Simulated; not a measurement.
# CsTeAg5S2, PBE: a self-consistent calculation at fixed positions

Program: an electronic-structure code (development build), plane waves with its own PAW datasets. The cell is disordered. It was generated, and needn't be a real material.

## Input

Lengths are in Å, energies in eV and positions fractional. Keys for the starting density, mixing and convergence are left out.

```yaml
crystal:
  lattice:
    - [7.165978, -1.241456, 0.582643]
    - [-0.684985, 5.960774, 0.907445]
    - [-0.20398, 0.048411, 5.435204]
  atoms:
    - { symbol: Cs, position: [0.723874, 0.334543, 0.032599] }
    - { symbol: Te, position: [0.202743, 0.692277, 0.731304] }
    - { symbol: Ag, position: [0.215429, 0.00674, 0.077307] }
    - { symbol: Ag, position: [0.60381, 0.8362, 0.760847] }
    - { symbol: Ag, position: [0.472692, 0.752233, 0.283426] }
    - { symbol: Ag, position: [0.959712, 0.167902, 0.549598] }
    - { symbol: Ag, position: [0.36475, 0.300007, 0.600102] }
    - { symbol: S, position: [0.191059, 0.41659, 0.152478] }
    - { symbol: S, position: [0.790011, 0.644655, 0.47217] }
kpoints:
  mp_grid: { grid: [3, 3, 4], shift: [0.0, 0.0, 0.5] }
magnetization:
  spin_polarized: false
scf:
  occupations: { method: fermi_dirac }
  lower_state_search: "off"
hamiltonian:
  pseudopotentials: { kind: paw }
  xc: pbe
basis:
  ecutwfc: 420
```

## Result

- Free energy: -52406.5288 eV per cell, -5822.9476 eV per atom (its zero depends on the PAW datasets)
- Energy extrapolated to zero smearing: -52406.4894 eV per cell
- Valence electrons: 132
- k-points at the start of the run: 18
- Spin: not polarised

Electrons near each atom are the smooth valence density's integral over a sphere (radii in Å: Cs 1.40, Te 1.40, Ag 1.40, S 1.32). The spheres may overlap, only waves up to 11 Å⁻¹ are summed, and the values aren't ionic charges.

| Atom | Electrons |
|---|---|
| Cs 1 | 6.72 |
| Te 2 | 14.00 |
| Ag 3 | 17.92 |
| Ag 4 | 17.99 |
| Ag 5 | 18.00 |
| Ag 6 | 17.89 |
| Ag 7 | 17.89 |
| S 8 | 5.23 |
| S 9 | 5.11 |

Long-wave Fourier components of the smooth valence density, as its integral over the cell times exp(-iG·r), in electrons:

| h k l | d, Å | Re | Im |
|---|---|---|---|
| 1 0 0 | 7.005 | -15.7 | -24.5 |
| 0 1 0 | 5.754 | 13.6 | 8.44 |
| 0 0 1 | 5.346 | -14.3 | 14.6 |
| 1 -1 0 | 5.209 | 8.22 | 23.7 |
| 1 0 1 | 4.445 | -5.41 | -4.32 |
| 0 1 1 | 4.324 | 10.4 | 11.4 |
| 1 0 -1 | 4.078 | 1.18 | -8.06 |
| 1 1 0 | 3.943 | 0.71 | -26.5 |
| 1 -1 -1 | 3.926 | -7.76 | -21.7 |
| 0 1 -1 | 3.606 | 7.18 | 12.2 |
| 1 -1 1 | 3.562 | -20.2 | -20.1 |
| 2 0 0 | 3.503 | -3.21 | -1.72 |
| 1 1 1 | 3.474 | -22.4 | -16.6 |
| 2 -1 0 | 3.445 | -22.6 | -11.7 |

This state isn't known to be the ground state.
